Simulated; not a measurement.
# Cu2FeMgS4, r2SCAN: a self-consistent calculation at fixed positions

Program: an electronic-structure code (development build), plane waves with its own PAW datasets. The cell is a crystal's, with a point defect. It was generated, and needn't be a real material.

## Input

Lengths are in Å, energies in eV and positions fractional. Keys for the starting density, mixing and convergence are left out.

```yaml
crystal:
  lattice:
    - [0.232168, 5.369115, 0.123173]
    - [5.280454, 0.232168, -0.037042]
    - [2.792765, 2.679424, -5.343986]
  atoms:
    - { symbol: Cu, position: [0.739594, 0.241132, 0.520724] }
    - { symbol: Cu, position: [0.245327, 0.751562, 0.51623] }
    - { symbol: Fe, position: [0.022763, 0.990335, 0.981435] }
    - { symbol: Mg, position: [0.497621, 0.507465, 0.99758] }
    - { symbol: S, position: [0.604663, 0.616268, 0.246997] }
    - { symbol: S, position: [0.401171, 0.882038, 0.712904] }
    - { symbol: S, position: [0.106059, 0.170837, 0.243428] }
    - { symbol: S, position: [0.91014, 0.380882, 0.748827] }
kpoints:
  mp_grid: { grid: [4, 4, 4], shift: [0.0, 0.0, 0.0] }
magnetization:
  spin_polarized: false
scf:
  occupations: { method: fermi_dirac, width: 0.0732 }
  lower_state_search: "off"
hamiltonian:
  pseudopotentials: { kind: paw }
  xc: r2scan
basis:
  ecutwfc: 500
```

## Result

- Free energy: -23300.4774 eV per cell, -2912.5597 eV per atom (its zero depends on the PAW datasets)
- Energy extrapolated to zero smearing: -23300.4325 eV per cell
- Valence electrons: 88
- k-points at the start of the run: 36
- Spin: not polarised

Electrons near each atom are the smooth valence density's integral over a sphere (radii in Å: Cu 1.40, Fe 1.40, Mg 1.40, S 1.32). The spheres may overlap, only waves up to 11 Å⁻¹ are summed, and the values aren't ionic charges.

| Atom | Electrons |
|---|---|
| Cu 1 | 18.72 |
| Cu 2 | 18.76 |
| Fe 3 | 15.46 |
| Mg 4 | 9.48 |
| S 5 | 5.40 |
| S 6 | 5.59 |
| S 7 | 5.39 |
| S 8 | 5.50 |

Long-wave Fourier components of the smooth valence density, as its integral over the cell times exp(-iG·r), in electrons:

| h k l | d, Å | Re | Im |
|---|---|---|---|
| 0 0 1 | 5.382 | -12.5 | 5.62 |
| 1 0 0 | 4.882 | 4.71 | -2.37 |
| 0 1 1 | 4.761 | 2.95 | 3.09 |
| 1 0 1 | 4.704 | 6.43 | 0.17 |
| 0 1 0 | 4.699 | 5.26 | 0.29 |
| 1 1 1 | 3.928 | -11.4 | 0.64 |
| 1 -1 0 | 3.598 | -11.6 | -0.10 |
| 1 1 0 | 3.206 | 47.5 | -10.7 |
| 1 1 2 | 3.141 | 47.5 | 8.11 |
| 1 -1 -1 | 3.052 | 47.4 | 11.4 |
| 1 0 -1 | 3.046 | 5.24 | -2.66 |
| 0 1 2 | 2.989 | 5.37 | 3.27 |
| 0 1 -1 | 2.942 | 2.91 | -1.51 |
| 1 -1 1 | 2.934 | 47.9 | -12.8 |

This state isn't known to be the ground state.
